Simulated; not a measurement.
# S6Rh2Hg2, PBE: a self-consistent calculation at fixed positions

Program: an electronic-structure code (development build), plane waves with its own PAW datasets. The cell is a known structure type with other elements put in, at an estimated volume. It was generated, and needn't be a real material.

## Input

Lengths are in Å, energies in eV and positions fractional. Keys for the starting density, mixing and convergence are left out.

```yaml
crystal:
  lattice:
    - [6.18806, 0.0, 0.0]
    - [-3.019015, 5.412969, 0.0]
    - [-1.907391, -1.937421, 6.508054]
  atoms:
    - { symbol: S, position: [0.0761, 0.3345, 0.1901] }
    - { symbol: S, position: [0.9239, 0.6655, 0.8099] }
    - { symbol: S, position: [0.2883, 0.2543, 0.7368] }
    - { symbol: S, position: [0.7117, 0.7457, 0.2632] }
    - { symbol: S, position: [0.5024, 0.1401, 0.2804] }
    - { symbol: S, position: [0.4976, 0.8599, 0.7196] }
    - { symbol: Rh, position: [0.4546, 0.4375, 0.3312] }
    - { symbol: Rh, position: [0.5454, 0.5625, 0.6688] }
    - { symbol: Hg, position: [0.8822, 0.2511, 0.661] }
    - { symbol: Hg, position: [0.1178, 0.7489, 0.339] }
kpoints:
  mp_grid: { grid: [4, 4, 3], shift: [0.5, 0.0, 0.5] }
magnetization:
  spin_polarized: false
scf:
  occupations: { method: gaussian, width: 0.0229 }
  lower_state_search: "off"
hamiltonian:
  pseudopotentials: { kind: paw }
  xc: pbe
basis:
  ecutwfc: 420
```

## Result

- Free energy: -45840.7635 eV per cell, -4584.0764 eV per atom (its zero depends on the PAW datasets)
- Energy extrapolated to zero smearing: -45840.7635 eV per cell
- Valence electrons: 110
- k-points at the start of the run: 24
- Spin: not polarised

Electrons near each atom are the smooth valence density's integral over a sphere (radii in Å: S 1.32, Rh 1.40, Hg 1.40). The spheres may overlap, only waves up to 11 Å⁻¹ are summed, and the values aren't ionic charges.

| Atom | Electrons |
|---|---|
| S 1 | 5.59 |
| S 2 | 5.59 |
| S 3 | 5.63 |
| S 4 | 5.63 |
| S 5 | 5.59 |
| S 6 | 5.59 |
| Rh 7 | 17.47 |
| Rh 8 | 17.47 |
| Hg 9 | 18.61 |
| Hg 10 | 18.61 |

Long-wave Fourier components of the smooth valence density, as its integral over the cell times exp(-iG·r), in electrons:

| h k l | d, Å | Re | Im |
|---|---|---|---|
| 0 0 1 | 6.508 | -32.7 | 0.00 |
| 1 -1 0 | 5.312 | 8.18 | 0.00 |
| 0 1 0 | 5.188 | -25.6 | 0.00 |
| 1 0 0 | 5.016 | -5.73 | 0.00 |
| 1 0 -1 | 4.966 | 25.8 | 0.00 |
| 0 1 -1 | 4.775 | -3.53 | 0.00 |
| 1 -1 -1 | 4.338 | 17.3 | 0.00 |
| 1 -1 1 | 3.924 | -19.4 | 0.00 |
| 0 1 1 | 3.588 | 21.0 | 0.00 |
| 1 0 1 | 3.407 | -14.5 | 0.00 |
| 1 0 -2 | 3.360 | -13.1 | 0.00 |
| 0 0 2 | 3.254 | -38.7 | 0.00 |
| 0 1 -2 | 3.198 | 28.7 | 0.00 |
| 1 1 -1 | 3.127 | -46.5 | 0.00 |

This state isn't known to be the ground state.
